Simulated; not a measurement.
# Sn4Mn2, a composed functional: a self-consistent calculation at fixed positions

Program: an electronic-structure code (development build), plane waves with its own PAW datasets. The cell is a known structure type with other elements put in, then strained and with its atoms displaced. It was generated, and needn't be a real material.

## Input

Lengths are in Å, energies in eV and positions fractional. Keys for the starting density, mixing and convergence are left out.

```yaml
crystal:
  lattice:
    - [-3.141257, 3.154498, 2.739509]
    - [3.186228, -3.162492, 2.798949]
    - [3.094874, 3.116109, -2.74848]
  atoms:
    - { symbol: Sn, position: [0.683216, 0.188279, 0.844193] }
    - { symbol: Sn, position: [0.14009, 0.343023, 0.469609] }
    - { symbol: Sn, position: [0.339257, 0.837364, 0.17836] }
    - { symbol: Sn, position: [0.855339, 0.685474, 0.525605] }
    - { symbol: Mn, position: [0.250224, 0.268603, 0.985454] }
    - { symbol: Mn, position: [0.751014, 0.754749, 0.013185] }
kpoints:
  mp_grid: { grid: [3, 3, 2], shift: [0, 0, 0] }
magnetization:
  spin_polarized: false
scf:
  occupations: { method: fermi_dirac }
hamiltonian:
  pseudopotentials: { kind: paw }
  xc: { preset: r2scan0, exx: 0.202 }
basis:
  ecutwfc: 500
```

## Result

The hybrid ran on the mesh above. Its free energy and density were then corrected to a 4×4×4 mesh, by adding the change that an r2SCAN run showed between the two meshes.

- Free energy: -31954.0737 eV per cell, -5325.6790 eV per atom (its zero depends on the PAW datasets)
- Valence electrons: 86
- k-points at the start of the run: 10
- Spin: not polarised

Electrons near each atom are the smooth valence density's integral over a sphere (radii in Å: Sn 1.40, Mn 1.40). The spheres may overlap, only waves up to 11 Å⁻¹ are summed, and the values aren't ionic charges.

| Atom | Electrons |
|---|---|
| Sn 1 | 12.41 |
| Sn 2 | 12.40 |
| Sn 3 | 12.38 |
| Sn 4 | 12.39 |
| Mn 5 | 14.71 |
| Mn 6 | 14.70 |

Long-wave Fourier components of the smooth valence density, as its integral over the cell times exp(-iG·r), in electrons:

| h k l | d, Å | Re | Im |
|---|---|---|---|
| 1 -1 0 | 4.470 | 12.0 | 2.40 |
| 0 0 1 | 4.405 | 14.6 | -0.94 |
| 0 1 0 | 4.187 | -1.55 | 0.20 |
| 0 1 -1 | 4.156 | -1.82 | -0.97 |
| 1 0 0 | 4.145 | 3.25 | 0.86 |
| 1 0 -1 | 4.121 | -1.04 | 0.03 |
| 1 -1 -1 | 3.140 | 3.55 | -0.11 |
| 1 -1 1 | 3.135 | 9.45 | 1.61 |
| 1 1 -1 | 2.769 | 10.5 | -0.98 |
| 1 -2 0 | 2.532 | -21.1 | -3.43 |
| 1 -2 1 | 2.524 | 17.6 | 2.43 |
| 0 1 1 | 2.506 | 18.6 | -2.43 |
| 2 -1 0 | 2.504 | 20.7 | 1.21 |
| 2 -1 -1 | 2.500 | -21.2 | -1.52 |

This state isn't known to be the ground state.
